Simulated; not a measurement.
# Sr2Zn2H2F2, a composed functional: a self-consistent calculation at fixed positions

Program: an electronic-structure code (development build), plane waves with its own PAW datasets. The cell is a known structure type with other elements put in, at an estimated volume. It was generated, and needn't be a real material.

## Input

Lengths are in Å, energies in eV and positions fractional. Keys for the starting density, mixing and convergence are left out.

```yaml
crystal:
  lattice:
    - [3.799259, 0.0, 0.0]
    - [0.0, 3.799259, 0.0]
    - [0.0, 0.0, 8.64492]
  atoms:
    - { symbol: Sr, position: [0.25, 0.25, 0.33177] }
    - { symbol: Sr, position: [0.75, 0.75, 0.66823] }
    - { symbol: Zn, position: [0.25, 0.75, 0.0] }
    - { symbol: Zn, position: [0.75, 0.25, 0.0] }
    - { symbol: H, position: [0.75, 0.75, 0.1491] }
    - { symbol: H, position: [0.25, 0.25, 0.8509] }
    - { symbol: F, position: [0.25, 0.75, 0.5] }
    - { symbol: F, position: [0.75, 0.25, 0.5] }
kpoints:
  mp_grid: { grid: [5, 5, 2], shift: [0.0, 0.0, 0.0] }
magnetization:
  spin_polarized: false
scf:
  occupations: { method: fermi_dirac }
  lower_state_search: "off"
hamiltonian:
  pseudopotentials: { kind: paw }
  xc: { exchange: { rpbe: 0.7, b88: 0.3 }, correlation: lda }
basis:
  ecutwfc: 420
```

## Result

- Free energy: -15586.3942 eV per cell, -1948.2993 eV per atom (its zero depends on the PAW datasets)
- Energy extrapolated to zero smearing: -15586.3624 eV per cell
- Valence electrons: 60
- k-points at the start of the run: 12
- Spin: not polarised

Electrons near each atom are the smooth valence density's integral over a sphere (radii in Å: Sr 1.40, Zn 1.40, H 0.66, F 0.96). The spheres may overlap, only waves up to 11 Å⁻¹ are summed, and the values aren't ionic charges.

| Atom | Electrons |
|---|---|
| Sr 1 | 8.10 |
| Sr 2 | 8.10 |
| Zn 3 | 11.22 |
| Zn 4 | 11.22 |
| H 5 | 0.61 |
| H 6 | 0.61 |
| F 7 | 6.80 |
| F 8 | 6.80 |

Long-wave Fourier components of the smooth valence density, as its integral over the cell times exp(-iG·r), in electrons:

| h k l | d, Å | Re | Im |
|---|---|---|---|
| 0 0 1 | 8.645 | 1.73 | 0.00 |
| 0 0 2 | 4.322 | 25.2 | 0.00 |
| 0 1 1 | 3.478 | -8.10 | 0.00 |
| 0 1 -1 | 3.478 | 8.10 | 0.00 |
| 1 0 1 | 3.478 | -8.10 | 0.00 |
| 1 0 -1 | 3.478 | 8.10 | 0.00 |
| 0 0 3 | 2.882 | 12.9 | 0.00 |
| 0 1 2 | 2.854 | 8.90 | 0.00 |
| 0 1 -2 | 2.854 | -8.90 | 0.00 |
| 1 0 2 | 2.854 | 8.90 | 0.00 |
| 1 0 -2 | 2.854 | -8.90 | 0.00 |
| 1 1 0 | 2.687 | 16.7 | 0.00 |
| 1 -1 0 | 2.687 | -16.7 | 0.00 |
| 1 1 1 | 2.566 | 8.28 | 0.00 |

This state isn't known to be the ground state.
